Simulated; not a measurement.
# Ru2Ce2Si2, PBE +U: a self-consistent calculation at fixed positions

Program: an electronic-structure code (development build), plane waves with its own PAW datasets. The cell is strained, with displaced atoms. It was generated, and needn't be a real material.

## Input

Lengths are in Å, energies in eV and positions fractional. Keys for the starting density, mixing and convergence are left out.

```yaml
crystal:
  lattice:
    - [4.309139, 0.005288, 0.037505]
    - [0.005288, 4.219424, -0.021389]
    - [0.061606, -0.035133, 6.87187]
  atoms:
    - { symbol: Ru, position: [0.735433, 0.190438, 0.972541], spin: 2, spin_axis: [-0.14326, 0.89076, -0.4313] }
    - { symbol: Ru, position: [0.292271, 0.737196, 0.995718], spin: 2, spin_axis: [0.46301, -0.85737, 0.2248] }
    - { symbol: Ce, position: [0.277986, 0.113865, 0.667435], spin: 1, spin_axis: [0.03849, -0.37532, 0.9261] }
    - { symbol: Ce, position: [0.793383, 0.801651, 0.378354], spin: 1, spin_axis: [-0.95568, 0.02303, 0.29352] }
    - { symbol: Si, position: [0.301034, 0.300408, 0.132506] }
    - { symbol: Si, position: [0.779859, 0.709634, 0.857868] }
kpoints:
  mp_grid: { grid: [4, 4, 3], shift: [0.5, 0.0, 0.0] }
magnetization:
  noncollinear: true
  spin_orbit: false
scf:
  occupations: { method: fermi_dirac }
hamiltonian:
  pseudopotentials: { kind: paw }
  xc: pbe
  hubbard:
    projectors: all-electron-ortho-atomic
    sites:
      - { species: Ce, l: f, u: 3.23, j: 0.52 }
      - { species: Ru, l: d, u: 2.38, j: 0.82 }
basis:
  ecutwfc: 420
```

## Result

- Free energy: -26177.8134 eV per cell, -4362.9689 eV per atom (its zero depends on the PAW datasets)
- Energy extrapolated to zero smearing: -26177.7395 eV per cell
- Valence electrons: 64
- k-points at the start of the run: 48
- Spin: spinor wavefunctions
- Total spin moment of the cell: about (0.0, 0.0, 0.1) μB

Electrons near each atom are the smooth valence density's integral over a sphere (radii in Å: Ru 1.40, Ce 1.40, Si 1.40). The spheres may overlap, only waves up to 11 Å⁻¹ are summed, and the values aren't ionic charges. The spin moments are the program's own, under a smooth weight round each atom that overlaps its neighbours', so an atom can show some of a neighbour's spin and they needn't add up to the total.

| Atom | Electrons | Spin moment (x, y, z), μB |
|---|---|---|
| Ru 1 | 15.70 | -0.01, 0.00, 0.01 |
| Ru 2 | 15.74 | 0.00, 0.01, -0.01 |
| Ce 3 | 9.49 | 0.00, -0.01, 0.01 |
| Ce 4 | 9.33 | 0.00, -0.02, 0.05 |
| Si 5 | 4.16 | 0.00, 0.00, 0.00 |
| Si 6 | 4.20 | 0.00, 0.00, 0.00 |

Eigenvalues of the Hubbard occupation matrices (spin and orbital together):

- Ru 1 4d: 0.66 0.66 0.74 0.75 0.79 0.80 0.81 0.82 0.82 0.82
- Ru 2 4d: 0.66 0.66 0.75 0.76 0.80 0.80 0.81 0.81 0.81 0.82
- Ce 3 4f: 0.01 0.01 0.01 0.01 0.01 0.01 0.01 0.01 0.02 0.02 0.02 0.02 0.02 0.96
- Ce 4 4f: 0.00 0.01 0.01 0.01 0.01 0.01 0.01 0.01 0.01 0.01 0.01 0.01 0.02 0.98

Long-wave Fourier components of the smooth valence density, as its integral over the cell times exp(-iG·r), in electrons:

| h k l | d, Å | Re | Im |
|---|---|---|---|
| 0 0 1 | 6.871 | 21.0 | 4.75 |
| 1 0 0 | 4.309 | -4.04 | 0.30 |
| 0 1 0 | 4.219 | 9.98 | 2.94 |
| 1 0 1 | 3.680 | 0.19 | -2.78 |
| 1 0 -1 | 3.622 | -9.85 | 0.58 |
| 0 1 -1 | 3.612 | -7.46 | -4.68 |
| 0 1 1 | 3.579 | 5.29 | 2.09 |
| 0 0 2 | 3.435 | 17.8 | 5.01 |
| 1 1 0 | 3.018 | 8.99 | 2.99 |
| 1 -1 0 | 3.011 | -9.54 | 1.89 |
| 1 -1 1 | 2.778 | -17.0 | 4.21 |
| 1 1 1 | 2.769 | 23.1 | 3.35 |
| 1 1 -1 | 2.758 | 16.2 | 1.33 |
| 1 -1 -1 | 2.738 | -22.3 | 9.37 |

This state isn't known to be the ground state. An open f shell has many self-consistent states, and a run often ends in a higher one.
